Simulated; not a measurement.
# Ca7N2Tl3, PBE with spin-orbit coupling: a self-consistent calculation at fixed positions

Program: an electronic-structure code (development build), plane waves with its own PAW datasets. The cell is a crystal's, with a point defect. It was generated, and needn't be a real material.

## Input

Lengths are in Å, energies in eV and positions fractional. Keys for the starting density, mixing and convergence are left out.

```yaml
crystal:
  lattice:
    - [4.900301, -0.024362, -0.007892]
    - [2.511704, -12.298937, 0.018706]
    - [0.00786, 0.008929, -4.869128]
  atoms:
    - { symbol: Ca, position: [0.976439, 0.988529, 0.018194] }
    - { symbol: "N", position: [0.142588, 0.792119, 0.995643] }
    - { symbol: "N", position: [0.935796, 0.218207, 0.987132] }
    - { symbol: Ca, position: [0.419694, 0.186024, 0.001642] }
    - { symbol: Ca, position: [0.623485, 0.809645, 0.002974] }
    - { symbol: Ca, position: [0.155519, 0.598235, 0.00267] }
    - { symbol: Ca, position: [0.828556, 0.406582, 0.023792] }
    - { symbol: Tl, position: [0.32216, 0.401179, 0.515621] }
    - { symbol: Ca, position: [0.673704, 0.579772, 0.506009] }
    - { symbol: Tl, position: [0.530069, 0.988513, 0.489358] }
    - { symbol: Tl, position: [0.082414, 0.795014, 0.541345] }
    - { symbol: Ca, position: [0.888137, 0.206494, 0.478061] }
kpoints:
  mp_grid: { grid: [4, 2, 4], shift: [0.0, 0.0, 0.5] }
magnetization:
  noncollinear: true
  spin_orbit: true
scf:
  occupations: { method: fermi_dirac }
hamiltonian:
  pseudopotentials: { kind: paw_fr }
  xc: pbe
total_charge: -2
basis:
  ecutwfc: 420
```

## Result

- Free energy: -47912.6820 eV per cell, -3992.7235 eV per atom (its zero depends on the PAW datasets)
- Energy extrapolated to zero smearing: -47912.5900 eV per cell
- Valence electrons: 121
- k-points at the start of the run: 16
- Spin: spinor wavefunctions, with every site's spin moment under 0.01 μB

Electrons near each atom are the smooth valence density's integral over a sphere (radii in Å: Ca 1.40, N 1.02, Tl 1.40). The spheres may overlap, only waves up to 11 Å⁻¹ are summed, and the values aren't ionic charges.

| Atom | Electrons |
|---|---|
| Ca 1 | 8.58 |
| N 2 | 4.74 |
| N 3 | 4.74 |
| Ca 4 | 8.59 |
| Ca 5 | 8.62 |
| Ca 6 | 8.60 |
| Ca 7 | 8.64 |
| Tl 8 | 11.49 |
| Ca 9 | 8.56 |
| Tl 10 | 11.48 |
| Tl 11 | 11.45 |
| Ca 12 | 8.59 |

Long-wave Fourier components of the smooth valence density, as its integral over the cell times exp(-iG·r), in electrons:

| h k l | d, Å | Re | Im |
|---|---|---|---|
| 0 1 0 | 12.286 | 3.24 | 1.91 |
| 0 2 0 | 6.143 | -3.40 | 7.83 |
| 0 0 1 | 4.869 | 2.21 | 0.22 |
| 1 1 0 | 4.815 | 3.58 | 7.48 |
| 1 0 0 | 4.796 | 6.84 | 1.06 |
| 0 1 -1 | 4.532 | 5.93 | 1.34 |
| 0 1 1 | 4.521 | -0.11 | -0.77 |
| 1 2 0 | 4.224 | -9.16 | 4.13 |
| 1 -1 0 | 4.187 | -5.74 | 0.32 |
| 0 3 0 | 4.095 | -8.94 | 0.45 |
| 0 2 -1 | 3.823 | -6.70 | -1.34 |
| 0 2 1 | 3.809 | -8.92 | -6.63 |
| 1 3 0 | 3.487 | -12.7 | 0.30 |
| 1 -2 0 | 3.453 | -12.8 | 3.19 |

This state isn't known to be the ground state.
